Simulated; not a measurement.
# O4Bi2K2, PBE: a self-consistent calculation at fixed positions

Program: an electronic-structure code (development build), plane waves with its own PAW datasets. The cell is strained, with displaced atoms. It was generated, and needn't be a real material.

## Input

Lengths are in Å, energies in eV and positions fractional. Keys for the starting density, mixing and convergence are left out.

```yaml
crystal:
  lattice:
    - [3.982992, 3.997206, 0.00335]
    - [3.939032, -3.953647, -0.029938]
    - [3.475425, -0.001626, -4.913109]
  atoms:
    - { symbol: O, position: [0.565144, 0.913134, 0.736613] }
    - { symbol: O, position: [0.076852, 0.436676, 0.822487] }
    - { symbol: O, position: [0.47735, 0.113212, 0.266604] }
    - { symbol: O, position: [0.926824, 0.551879, 0.201417] }
    - { symbol: Bi, position: [0.173027, 0.868744, 0.747769] }
    - { symbol: Bi, position: [0.818924, 0.147805, 0.283467] }
    - { symbol: K, position: [0.620699, 0.385153, 0.716738] }
    - { symbol: K, position: [0.365616, 0.60293, 0.256536] }
kpoints:
  mp_grid: { grid: [4, 4, 4], shift: [0.0, 0.0, 0.0] }
magnetization:
  spin_polarized: false
scf:
  occupations: { method: fermi_dirac }
  lower_state_search: "off"
hamiltonian:
  pseudopotentials: { kind: paw }
  xc: pbe
basis:
  ecutwfc: 420
```

## Result

- Free energy: -30137.7513 eV per cell, -3767.2189 eV per atom (its zero depends on the PAW datasets)
- Energy extrapolated to zero smearing: -30137.7508 eV per cell
- Valence electrons: 72
- k-points at the start of the run: 36
- Spin: not polarised

Electrons near each atom are the smooth valence density's integral over a sphere (radii in Å: O 0.95, Bi 1.40, K 1.40). The spheres may overlap, only waves up to 11 Å⁻¹ are summed, and the values aren't ionic charges.

| Atom | Electrons |
|---|---|
| O 1 | 5.62 |
| O 2 | 5.55 |
| O 3 | 5.67 |
| O 4 | 5.63 |
| Bi 5 | 12.70 |
| Bi 6 | 13.02 |
| K 7 | 7.91 |
| K 8 | 7.90 |

Long-wave Fourier components of the smooth valence density, as the integral over the cell of the density times exp(-iG·r), in electrons:

| h k l | d, Å | Re | Im |
|---|---|---|---|
| 1 0 0 | 5.044 | -0.27 | 1.16 |
| 0 1 0 | 4.976 | 2.19 | -2.30 |
| 0 0 1 | 4.901 | -1.16 | -0.21 |
| 1 0 1 | 4.732 | 16.3 | -2.90 |
| 0 1 1 | 4.720 | -15.8 | 4.56 |
| 1 -1 0 | 3.975 | -20.3 | 0.08 |
| 1 1 1 | 3.943 | 1.80 | -1.11 |
| 1 1 0 | 3.226 | 8.68 | 2.11 |
| 1 -1 -1 | 3.100 | -12.4 | -1.81 |
| 1 -1 1 | 3.075 | 10.2 | 2.01 |
| 1 1 2 | 2.939 | -11.4 | -1.50 |
| 1 0 -1 | 2.921 | -4.08 | -2.48 |
| 0 1 -1 | 2.897 | 3.70 | -0.25 |
| 2 0 1 | 2.814 | 34.1 | -0.95 |

This state isn't known to be the ground state.
